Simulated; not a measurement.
# SeSiMn2Ca2, r2SCAN with spin-orbit coupling: a self-consistent calculation at fixed positions

Program: an electronic-structure code (development build), plane waves with its own PAW datasets. The cell is a crystal's, with a point defect. It was generated, and needn't be a real material.

## Input

Lengths are in Å, energies in eV and positions fractional. Keys for the starting density, mixing and convergence are left out.

```yaml
crystal:
  lattice:
    - [4.315816, 0.022644, 0.014999]
    - [0.022644, 4.237606, -0.001976]
    - [0.025622, -0.003376, 7.437317]
  atoms:
    - { symbol: Se, position: [0.255352, 0.264494, 0.710786] }
    - { symbol: Si, position: [0.7631, 0.783373, 0.285463] }
    - { symbol: Mn, position: [0.734058, 0.346658, 0.519093] }
    - { symbol: Mn, position: [0.220726, 0.74987, 0.495735] }
    - { symbol: Ca, position: [0.20774, 0.226451, 0.146247] }
    - { symbol: Ca, position: [0.725598, 0.789794, 0.833054] }
kpoints:
  mp_grid: { grid: [4, 4, 3], shift: [0.0, 0.5, 0.0] }
magnetization:
  noncollinear: true
  spin_orbit: true
scf:
  occupations: { method: gaussian, width: 0.0218 }
hamiltonian:
  pseudopotentials: { kind: paw_fr }
  xc: r2scan
basis:
  ecutwfc: 500
```

## Result

- Free energy: -17560.9178 eV per cell, -2926.8196 eV per atom (its zero depends on the PAW datasets)
- Energy extrapolated to zero smearing: -17560.9165 eV per cell
- Valence electrons: 70
- k-points at the start of the run: 24
- Spin: spinor wavefunctions, with every site's spin moment under 0.01 μB

Electrons near each atom are the smooth valence density's integral over a sphere (radii in Å: Se 1.40, Si 1.40, Mn 1.40, Ca 1.40). The spheres may overlap, only waves up to 11 Å⁻¹ are summed, and the values aren't ionic charges.

| Atom | Electrons |
|---|---|
| Se 1 | 15.13 |
| Si 2 | 3.17 |
| Mn 3 | 14.28 |
| Mn 4 | 14.27 |
| Ca 5 | 8.40 |
| Ca 6 | 8.43 |

Long-wave Fourier components of the smooth valence density, as its integral over the cell times exp(-iG·r), in electrons:

| h k l | d, Å | Re | Im |
|---|---|---|---|
| 0 0 1 | 7.437 | -22.7 | 13.0 |
| 1 0 0 | 4.316 | 1.58 | -10.5 |
| 0 1 0 | 4.237 | -4.98 | -8.64 |
| 1 0 1 | 3.744 | 0.88 | -1.09 |
| 1 0 -1 | 3.721 | -1.63 | 4.95 |
| 0 0 2 | 3.719 | 5.37 | -7.85 |
| 0 1 -1 | 3.683 | 3.89 | 1.25 |
| 0 1 1 | 3.680 | 12.6 | -1.99 |
| 1 1 0 | 3.040 | -3.34 | -3.18 |
| 1 -1 0 | 3.008 | 4.60 | -5.11 |
| 1 0 2 | 2.827 | -10.5 | 5.61 |
| 1 1 1 | 2.818 | -23.9 | -7.63 |
| 1 1 -1 | 2.810 | -18.8 | 10.9 |
| 1 0 -2 | 2.807 | 12.7 | 8.55 |

A later search on this cell and these settings reached a lower state, so the state above isn't the ground state.
